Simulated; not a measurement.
# TiRb2Cl6, PBE: a self-consistent calculation at fixed positions

Program: an electronic-structure code (development build), plane waves with its own PAW datasets. The cell is strained, with displaced atoms. It was generated, and needn't be a real material.

## Input

Lengths are in Å, energies in eV and positions fractional. Keys for the starting density, mixing and convergence are left out.

```yaml
crystal:
  lattice:
    - [0.001591, 4.956708, 4.939047]
    - [4.974939, -0.016336, 4.956973]
    - [4.927866, 4.927562, 0.030737]
  atoms:
    - { symbol: Ti, position: [0.012217, 0.000323, 0.992048] }
    - { symbol: Rb, position: [0.253252, 0.255903, 0.242147] }
    - { symbol: Rb, position: [0.743405, 0.7576, 0.750998] }
    - { symbol: Cl, position: [0.76534, 0.239645, 0.232099] }
    - { symbol: Cl, position: [0.227369, 0.778582, 0.238489] }
    - { symbol: Cl, position: [0.226076, 0.768509, 0.756114] }
    - { symbol: Cl, position: [0.768561, 0.229945, 0.768439] }
    - { symbol: Cl, position: [0.222971, 0.248834, 0.763341] }
    - { symbol: Cl, position: [0.752572, 0.751164, 0.246127] }
kpoints:
  mp_grid: { grid: [3, 3, 3], shift: [0.0, 0.5, 0.5] }
magnetization:
  spin_polarized: false
scf:
  occupations: { method: gaussian, width: 0.0413 }
  lower_state_search: "off"
hamiltonian:
  pseudopotentials: { kind: paw }
  xc: pbe
basis:
  ecutwfc: 420
```

## Result

- Free energy: -15527.5276 eV per cell, -1725.2808 eV per atom (its zero depends on the PAW datasets)
- Energy extrapolated to zero smearing: -15527.5276 eV per cell
- Valence electrons: 72
- k-points at the start of the run: 14
- Spin: not polarised

Electrons near each atom are the smooth valence density's integral over a sphere (radii in Å: Ti 1.40, Rb 1.40, Cl 1.28). The spheres may overlap, only waves up to 11 Å⁻¹ are summed, and the values aren't ionic charges.

| Atom | Electrons |
|---|---|
| Ti 1 | 11.12 |
| Rb 2 | 7.44 |
| Rb 3 | 7.44 |
| Cl 4 | 6.23 |
| Cl 5 | 6.25 |
| Cl 6 | 6.24 |
| Cl 7 | 6.25 |
| Cl 8 | 6.26 |
| Cl 9 | 6.21 |

Long-wave Fourier components of the smooth valence density, as its integral over the cell times exp(-iG·r), in electrons:

| h k l | d, Å | Re | Im |
|---|---|---|---|
| 0 1 0 | 5.741 | 13.0 | -0.09 |
| 1 1 1 | 5.715 | 11.8 | -0.21 |
| 1 0 0 | 5.713 | 13.6 | -0.50 |
| 0 0 1 | 5.668 | 12.9 | 0.42 |
| 0 1 1 | 4.950 | 7.70 | -0.25 |
| 1 0 1 | 4.950 | 7.86 | 0.64 |
| 1 1 0 | 4.932 | 7.61 | -1.33 |
| 1 -1 0 | 3.517 | 9.84 | -0.18 |
| 1 2 1 | 3.511 | 9.35 | -1.83 |
| 2 1 1 | 3.499 | 9.55 | -1.15 |
| 0 1 -1 | 3.489 | 9.54 | -1.80 |
| 1 1 2 | 3.484 | 9.50 | 0.27 |
| 1 0 -1 | 3.477 | 9.50 | -1.65 |
| 0 2 1 | 2.999 | 6.18 | 0.27 |

This state isn't known to be the ground state.
